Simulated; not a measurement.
# K4I2Br2, r2SCANh: a self-consistent calculation at fixed positions

Program: an electronic-structure code (development build), plane waves with its own PAW datasets. The cell is a known structure type with other elements put in, at an estimated volume. It was generated, and needn't be a real material.

## Input

Lengths are in Å, energies in eV and positions fractional. Keys for the starting density, mixing and convergence are left out.

```yaml
crystal:
  lattice:
    - [7.989502, 0.0, 0.0]
    - [0.0, 4.899682, 0.0]
    - [4.4e-05, 0.0, 8.260925]
  atoms:
    - { symbol: K, position: [0.53302, 0.0, 0.74363] }
    - { symbol: K, position: [0.99824, 0.5, 0.75634] }
    - { symbol: K, position: [0.53302, 0.0, 0.25638] }
    - { symbol: K, position: [0.99824, 0.5, 0.24366] }
    - { symbol: I, position: [0.17386, 0.0, 0.5] }
    - { symbol: I, position: [0.357, 0.5, 0.0] }
    - { symbol: Br, position: [0.68091, 0.5, 0.5] }
    - { symbol: Br, position: [0.85072, 0.0, 0.0] }
kpoints:
  mp_grid: { grid: [1, 2, 1], shift: [0, 0, 0] }
magnetization:
  spin_polarized: false
scf:
  occupations: { method: fermi_dirac }
hamiltonian:
  pseudopotentials: { kind: paw }
  xc: r2scanh
basis:
  ecutwfc: 500
```

## Result

The hybrid ran on the mesh above. Its free energy and density were then corrected to a 3×4×2 mesh, by adding the change that an r2SCAN run showed between the two meshes.

- Free energy: -26825.8466 eV per cell, -3353.2308 eV per atom (its zero depends on the PAW datasets)
- Valence electrons: 84
- k-points at the start of the run: 2
- Spin: not polarised

Electrons near each atom are the smooth valence density's integral over a sphere (radii in Å: K 1.40, I 1.40, Br 1.40). The spheres may overlap, only waves up to 11 Å⁻¹ are summed, and the values aren't ionic charges.

| Atom | Electrons |
|---|---|
| K 1 | 7.82 |
| K 2 | 7.82 |
| K 3 | 7.82 |
| K 4 | 7.82 |
| I 5 | 15.15 |
| I 6 | 15.15 |
| Br 7 | 6.12 |
| Br 8 | 6.12 |

Long-wave Fourier components of the smooth valence density, as its integral over the cell times exp(-iG·r), in electrons:

| h k l | d, Å | Re | Im |
|---|---|---|---|
| 1 0 0 | 7.989 | -1.14 | -12.0 |
| 1 0 1 | 5.743 | -8.96 | 0.86 |
| 1 0 -1 | 5.743 | -8.96 | 0.86 |
| 0 1 1 | 4.214 | -17.5 | 0.00 |
| 0 1 -1 | 4.214 | -17.5 | 0.00 |
| 1 1 0 | 4.177 | -6.58 | 0.66 |
| 1 -1 0 | 4.177 | -6.58 | 0.66 |
| 0 0 2 | 4.130 | 9.47 | 0.00 |
| 2 0 0 | 3.995 | 9.59 | -1.92 |
| 1 1 1 | 3.727 | 2.63 | 26.8 |
| 1 -1 1 | 3.727 | 2.63 | 26.8 |
| 1 1 -1 | 3.727 | 2.63 | 26.8 |
| 1 -1 -1 | 3.727 | 2.63 | 26.8 |
| 1 0 2 | 3.669 | -1.49 | -15.5 |

This state isn't known to be the ground state.
